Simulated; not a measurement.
# Be2K2F8Pb, a composed functional: a self-consistent calculation at fixed positions

Program: an electronic-structure code (development build), plane waves with its own PAW datasets. The cell is disordered. It was generated, and needn't be a real material.

## Input

Lengths are in Å, energies in eV and positions fractional. Keys for the starting density, mixing and convergence are left out.

```yaml
crystal:
  lattice:
    - [4.898143, 0.141851, 0.839]
    - [0.064774, 5.807024, -0.283386]
    - [0.148705, 0.262734, 6.957097]
  atoms:
    - { symbol: Be, position: [0.929548, 0.727757, 0.735374] }
    - { symbol: Be, position: [0.390973, 0.932531, 0.427745] }
    - { symbol: K, position: [0.805909, 0.221724, 0.621798] }
    - { symbol: K, position: [0.993869, 0.015086, 0.09364] }
    - { symbol: F, position: [0.965002, 0.46711, 0.925846] }
    - { symbol: F, position: [0.895429, 0.783159, 0.447296] }
    - { symbol: Pb, position: [0.635461, 0.547457, 0.258798] }
    - { symbol: F, position: [0.266336, 0.308618, 0.812948] }
    - { symbol: F, position: [0.353621, 0.668408, 0.666651] }
    - { symbol: F, position: [0.552528, 0.59684, 0.846073] }
    - { symbol: F, position: [0.43331, 0.306614, 0.04975] }
    - { symbol: F, position: [0.152433, 0.575948, 0.48142] }
    - { symbol: F, position: [0.215943, 0.347191, 0.303371] }
kpoints:
  mp_grid: { grid: [4, 3, 3], shift: [0.5, 0.5, 0.5] }
magnetization:
  spin_polarized: false
scf:
  occupations: { method: fermi_dirac, width: 0.0158 }
  lower_state_search: "off"
hamiltonian:
  pseudopotentials: { kind: paw }
  xc: { exchange: r2scan, correlation: pbe }
basis:
  ecutwfc: 500
```

## Result

- Free energy: -21654.9204 eV per cell, -1665.7631 eV per atom (its zero depends on the PAW datasets)
- Energy extrapolated to zero smearing: -21654.9200 eV per cell
- Valence electrons: 92
- k-points at the start of the run: 18
- Spin: not polarised

Electrons near each atom are the smooth valence density's integral over a sphere (radii in Å: Be 1.31, K 1.40, F 0.96, Pb 1.40). The spheres may overlap, only waves up to 11 Å⁻¹ are summed, and the values aren't ionic charges.

| Atom | Electrons |
|---|---|
| Be 1 | 1.24 |
| Be 2 | 1.15 |
| K 3 | 7.85 |
| K 4 | 7.83 |
| F 5 | 6.67 |
| F 6 | 6.75 |
| Pb 7 | 11.82 |
| F 8 | 6.64 |
| F 9 | 6.64 |
| F 10 | 6.63 |
| F 11 | 6.65 |
| F 12 | 6.74 |
| F 13 | 6.66 |

Long-wave Fourier components of the smooth valence density, as its integral over the cell times exp(-iG·r), in electrons:

| h k l | d, Å | Re | Im |
|---|---|---|---|
| 0 0 1 | 6.835 | -0.92 | -1.05 |
| 0 1 0 | 5.811 | -29.5 | -3.25 |
| 1 0 0 | 4.877 | 1.99 | -3.97 |
| 0 1 -1 | 4.465 | -0.63 | -11.9 |
| 0 1 1 | 4.390 | 0.47 | -14.8 |
| 1 0 1 | 4.386 | -1.02 | -2.75 |
| 1 1 0 | 3.800 | 3.85 | 4.40 |
| 1 -1 0 | 3.675 | 18.4 | 6.01 |
| 1 0 -1 | 3.654 | -10.3 | 1.90 |
| 1 1 1 | 3.534 | -0.69 | -4.33 |
| 1 -1 1 | 3.468 | 1.92 | -20.8 |
| 0 0 2 | 3.417 | -1.32 | 4.98 |
| 1 1 -1 | 3.142 | -4.35 | -11.8 |
| 1 0 2 | 3.090 | 18.5 | 2.77 |

This state isn't known to be the ground state.
